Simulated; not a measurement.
# NpN2, PBE: a self-consistent calculation at fixed positions

Program: an electronic-structure code (development build), plane waves with its own PAW datasets. The cell matches entry 4117452 of the Crystallography Open Database, at 1.045 times its volume per atom.

## Input

Lengths are in Å, energies in eV and positions fractional. Keys for the starting density, mixing and convergence are left out.

```yaml
crystal:
  lattice:
    - [0.0, 2.701375, 2.701375]
    - [2.701375, 0.0, 2.701375]
    - [2.701375, 2.701375, 0.0]
  atoms:
    - { symbol: Np, position: [0.0, 0.0, 0.0] }
    - { symbol: "N", position: [0.25, 0.25, 0.25] }
    - { symbol: "N", position: [0.75, 0.75, 0.75] }
kpoints:
  mp_grid: { grid: [6, 6, 6], shift: [0.0, 0.0, 0.0] }
magnetization:
  spin_polarized: false
scf:
  occupations: { method: fermi_dirac }
  lower_state_search: "off"
hamiltonian:
  pseudopotentials: { kind: paw }
  xc: pbe
basis:
  ecutwfc: 420
```

## Result

- Free energy: -15335.2163 eV per cell, -5111.7388 eV per atom (its zero depends on the PAW datasets)
- Energy extrapolated to zero smearing: -15335.1188 eV per cell
- Valence electrons: 25
- k-points at the start of the run: 16
- Spin: not polarised

Electrons near each atom are the smooth valence density's integral over a sphere (radii in Å: Np 1.40, N 1.02). The spheres may overlap, only waves up to 11 Å⁻¹ are summed, and the values aren't ionic charges.

| Atom | Electrons |
|---|---|
| Np 1 | 12.24 |
| N 2 | 4.82 |
| N 3 | 4.82 |

Long-wave Fourier components of the smooth valence density, as the integral over the cell of the density times exp(-iG·r), in electrons:

| h k l | d, Å | Re | Im |
|---|---|---|---|
| 0 0 1 | 3.119 | 6.80 | 0.00 |
| 0 1 0 | 3.119 | 6.80 | 0.00 |
| 1 0 0 | 3.119 | 6.80 | 0.00 |
| 1 1 1 | 3.119 | 6.80 | 0.00 |
| 0 1 1 | 2.701 | -0.81 | 0.00 |
| 1 0 1 | 2.701 | -0.81 | 0.00 |
| 1 1 0 | 2.701 | -0.81 | 0.00 |
| 0 1 -1 | 1.910 | 6.13 | 0.00 |
| 1 0 -1 | 1.910 | 6.13 | 0.00 |
| 1 1 2 | 1.910 | 6.13 | 0.00 |
| 1 2 1 | 1.910 | 6.13 | 0.00 |
| 1 -1 0 | 1.910 | 6.13 | 0.00 |
| 2 1 1 | 1.910 | 6.13 | 0.00 |
| 0 1 2 | 1.629 | 1.21 | 0.00 |

This state isn't known to be the ground state.
